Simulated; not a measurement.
# Cu2Sc2O4, r2SCAN +U: a self-consistent calculation at fixed positions

Program: an electronic-structure code (development build), plane waves with its own PAW datasets. The cell matches entry 4000157 of the Crystallography Open Database, at 0.966 times its volume per atom.

## Input

Lengths are in Å, energies in eV and positions fractional. Keys for the starting density, mixing and convergence are left out.

```yaml
crystal:
  lattice:
    - [3.17915922, 0.0, 0.0]
    - [-1.58957961, 2.75323511, 0.0]
    - [0.0, 0.0, 11.2772526]
  atoms:
    - { symbol: Cu, position: [0.3333, 0.6667, 0.25] }
    - { symbol: Cu, position: [0.6666, 0.3333, 0.75] }
    - { symbol: Sc, position: [0.0, 0.0, 0.0] }
    - { symbol: Sc, position: [0.0, 0.0, 0.5] }
    - { symbol: O, position: [0.3333, 0.6667, 0.08941] }
    - { symbol: O, position: [0.6666, 0.3333, 0.58941] }
    - { symbol: O, position: [0.3333, 0.6667, 0.41059] }
    - { symbol: O, position: [0.6667, 0.3334, 0.91059] }
kpoints:
  mp_grid: { grid: [6, 6, 2], shift: [0.0, 0.0, 0.0] }
magnetization:
  spin_polarized: false
scf:
  occupations: { method: cold, width: 0.0213 }
hamiltonian:
  pseudopotentials: { kind: paw }
  xc: r2scan
  hubbard:
    projectors: all-electron-ortho-atomic
    sites: [{ species: Cu, l: d, u: 3.3, j: 0.58 }]
basis:
  ecutwfc: 500
```

## Result

- Free energy: -19827.5220 eV per cell, -2478.4403 eV per atom (its zero depends on the PAW datasets)
- Energy extrapolated to zero smearing: -19827.5220 eV per cell
- Valence electrons: 84
- k-points at the start of the run: 40
- Spin: not polarised

Electrons near each atom are the smooth valence density's integral over a sphere (radii in Å: Cu 1.40, Sc 1.40, O 0.95). The spheres may overlap, only waves up to 11 Å⁻¹ are summed, and the values aren't ionic charges.

| Atom | Electrons |
|---|---|
| Cu 1 | 19.17 |
| Cu 2 | 19.17 |
| Sc 3 | 10.06 |
| Sc 4 | 10.06 |
| O 5 | 5.84 |
| O 6 | 5.84 |
| O 7 | 5.84 |
| O 8 | 5.84 |

Eigenvalues of the Hubbard occupation matrices (for one spin):

- Cu 1 3d: 0.87 0.99 0.99 1.00 1.00
- Cu 2 3d: 0.87 0.99 0.99 1.00 1.00

Long-wave Fourier components of the smooth valence density, as its integral over the cell times exp(-iG·r), in electrons:

| h k l | d, Å | Re | Im |
|---|---|---|---|
| 0 0 2 | 5.639 | -7.14 | 0.00 |
| 0 0 4 | 2.819 | 29.6 | 0.00 |
| 0 1 0 | 2.753 | -10.9 | 0.00 |
| 1 0 0 | 2.753 | -10.9 | -0.01 |
| 1 -1 0 | 2.753 | -10.9 | -0.01 |
| 0 1 1 | 2.675 | 31.6 | 0.00 |
| 0 1 -1 | 2.675 | -31.6 | 0.00 |
| 1 0 1 | 2.675 | -31.6 | -0.01 |
| 1 0 -1 | 2.675 | 31.6 | 0.01 |
| 1 -1 1 | 2.675 | 31.6 | 0.01 |
| 1 -1 -1 | 2.675 | -31.6 | -0.01 |
| 0 1 2 | 2.474 | 20.3 | 0.00 |
| 0 1 -2 | 2.474 | 20.3 | 0.00 |
| 1 0 2 | 2.474 | 20.3 | 0.01 |

This state isn't known to be the ground state.
